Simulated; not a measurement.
# Ce2Br6K2, PBE: a self-consistent calculation at fixed positions

Program: an electronic-structure code (development build), plane waves with its own PAW datasets. The cell is a known structure type with other elements put in, then strained and with its atoms displaced. It was generated, and needn't be a real material.

## Input

Lengths are in Å, energies in eV and positions fractional. Keys for the starting density, mixing and convergence are left out.

```yaml
crystal:
  lattice:
    - [3.869947, 6.722756, 0.042178]
    - [-3.853881, 6.71348, 0.108586]
    - [-0.055779, 0.073112, 6.510308]
  atoms:
    - { symbol: Ce, position: [0.015535, 0.998826, 0.003751] }
    - { symbol: Ce, position: [0.022123, 0.96799, 0.497255] }
    - { symbol: Br, position: [0.157861, 0.164797, 0.258976] }
    - { symbol: Br, position: [0.82061, 0.3194, 0.770382] }
    - { symbol: Br, position: [0.665241, 0.154805, 0.244103] }
    - { symbol: Br, position: [0.844103, 0.831789, 0.747031] }
    - { symbol: Br, position: [0.166955, 0.686108, 0.241489] }
    - { symbol: Br, position: [0.357043, 0.847514, 0.731728] }
    - { symbol: K, position: [0.347825, 0.319061, 0.744981] }
    - { symbol: K, position: [0.665365, 0.650933, 0.260657] }
kpoints:
  mp_grid: { grid: [3, 3, 3], shift: [0.5, 0.5, 0.0] }
magnetization:
  spin_polarized: false
scf:
  occupations: { method: fermi_dirac }
  lower_state_search: "off"
hamiltonian:
  pseudopotentials: { kind: paw }
  xc: pbe
basis:
  ecutwfc: 420
```

## Result

- Free energy: -32939.1083 eV per cell, -3293.9108 eV per atom (its zero depends on the PAW datasets)
- Energy extrapolated to zero smearing: -32938.8232 eV per cell
- Valence electrons: 84
- k-points at the start of the run: 14
- Spin: not polarised

Electrons near each atom are the smooth valence density's integral over a sphere (radii in Å: Ce 1.40, Br 1.40, K 1.40). The spheres may overlap, only waves up to 11 Å⁻¹ are summed, and the values aren't ionic charges.

| Atom | Electrons |
|---|---|
| Ce 1 | 9.74 |
| Ce 2 | 9.74 |
| Br 3 | 6.25 |
| Br 4 | 6.22 |
| Br 5 | 6.16 |
| Br 6 | 6.22 |
| Br 7 | 6.36 |
| Br 8 | 6.18 |
| K 9 | 7.77 |
| K 10 | 7.77 |

Long-wave Fourier components of the smooth valence density, as its integral over the cell times exp(-iG·r), in electrons:

| h k l | d, Å | Re | Im |
|---|---|---|---|
| 1 1 0 | 6.717 | 18.8 | -0.83 |
| 1 0 0 | 6.703 | 16.3 | -1.26 |
| 0 1 0 | 6.688 | 19.4 | 1.35 |
| 0 0 1 | 6.508 | -0.58 | -0.43 |
| 1 1 1 | 4.728 | -2.87 | -1.96 |
| 0 1 1 | 4.726 | 3.49 | -1.94 |
| 1 0 -1 | 4.678 | -1.44 | 2.86 |
| 1 0 1 | 4.661 | 3.13 | -0.43 |
| 1 1 -1 | 4.622 | 4.71 | 1.23 |
| 0 1 -1 | 4.604 | -4.05 | -2.98 |
| 2 1 0 | 3.878 | 17.2 | 0.07 |
| 1 2 0 | 3.869 | 16.7 | 2.13 |
| 1 -1 0 | 3.861 | 16.6 | -4.70 |
| 1 2 1 | 3.368 | 2.64 | -2.21 |

This state isn't known to be the ground state.
